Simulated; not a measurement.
# N6Mg6B2, PBEsol: a self-consistent calculation at fixed positions

Program: an electronic-structure code (development build), plane waves with its own PAW datasets. The cell is strained, with displaced atoms. It was generated, and needn't be a real material.

## Input

Lengths are in Å, energies in eV and positions fractional. Keys for the starting density, mixing and convergence are left out.

```yaml
crystal:
  lattice:
    - [1.764898, 3.062843, 0.001192]
    - [-1.771736, 3.066796, -0.003134]
    - [0.019572, -0.005072, 15.982095]
  atoms:
    - { symbol: "N", position: [0.338847, 0.336654, 0.252708] }
    - { symbol: "N", position: [0.664856, 0.676251, 0.750413] }
    - { symbol: "N", position: [0.010055, 0.989889, 0.085787] }
    - { symbol: "N", position: [0.003369, 0.013534, 0.584198] }
    - { symbol: "N", position: [0.000384, 0.029091, 0.418854] }
    - { symbol: "N", position: [0.006423, 0.00856, 0.918211] }
    - { symbol: Mg, position: [0.323404, 0.355741, 0.12185] }
    - { symbol: Mg, position: [0.678667, 0.647028, 0.625753] }
    - { symbol: Mg, position: [0.33882, 0.322998, 0.3747] }
    - { symbol: Mg, position: [0.664813, 0.675579, 0.878987] }
    - { symbol: Mg, position: [0.028914, 0.000405, 0.251277] }
    - { symbol: Mg, position: [0.991538, 0.995223, 0.747721] }
    - { symbol: B, position: [0.014231, 0.999109, 0.996826] }
    - { symbol: B, position: [0.99545, 0.003286, 0.501724] }
kpoints:
  mp_grid: { grid: [6, 6, 2], shift: [0.0, 0.0, 0.5] }
magnetization:
  spin_polarized: false
scf:
  occupations: { method: fermi_dirac }
  lower_state_search: "off"
hamiltonian:
  pseudopotentials: { kind: paw }
  xc: pbesol
basis:
  ecutwfc: 420
```

## Result

- Free energy: -14060.4163 eV per cell, -1004.3155 eV per atom (its zero depends on the PAW datasets)
- Energy extrapolated to zero smearing: -14060.4161 eV per cell
- Valence electrons: 96
- k-points at the start of the run: 36
- Spin: not polarised

Electrons near each atom are the smooth valence density's integral over a sphere (radii in Å: N 1.02, Mg 1.40, B 1.15). The spheres may overlap, only waves up to 11 Å⁻¹ are summed, and the values aren't ionic charges.

| Atom | Electrons |
|---|---|
| N 1 | 4.95 |
| N 2 | 4.94 |
| N 3 | 5.07 |
| N 4 | 5.19 |
| N 5 | 5.16 |
| N 6 | 5.27 |
| Mg 7 | 9.49 |
| Mg 8 | 9.54 |
| Mg 9 | 9.57 |
| Mg 10 | 9.45 |
| Mg 11 | 9.61 |
| Mg 12 | 9.60 |
| B 13 | 4.45 |
| B 14 | 4.51 |

Long-wave Fourier components of the smooth valence density, as its integral over the cell times exp(-iG·r), in electrons:

| h k l | d, Å | Re | Im |
|---|---|---|---|
| 0 0 1 | 15.982 | 0.01 | 0.03 |
| 0 0 2 | 7.991 | -12.9 | -0.12 |
| 0 0 3 | 5.327 | 1.55 | 0.19 |
| 0 0 4 | 3.995 | -11.9 | 0.51 |
| 0 0 5 | 3.196 | -2.47 | 0.37 |
| 0 1 0 | 3.066 | 12.6 | -0.58 |
| 1 1 0 | 3.065 | 13.4 | -1.88 |
| 1 0 0 | 3.060 | 13.6 | -1.29 |
| 0 1 -1 | 3.013 | 23.0 | 1.70 |
| 1 1 -1 | 3.010 | -22.0 | 1.27 |
| 0 1 1 | 3.010 | -23.7 | 2.40 |
| 1 1 1 | 3.010 | 21.6 | 0.57 |
| 1 0 1 | 3.007 | -25.6 | -0.35 |
| 1 0 -1 | 3.005 | 25.1 | -1.14 |

This state isn't known to be the ground state.
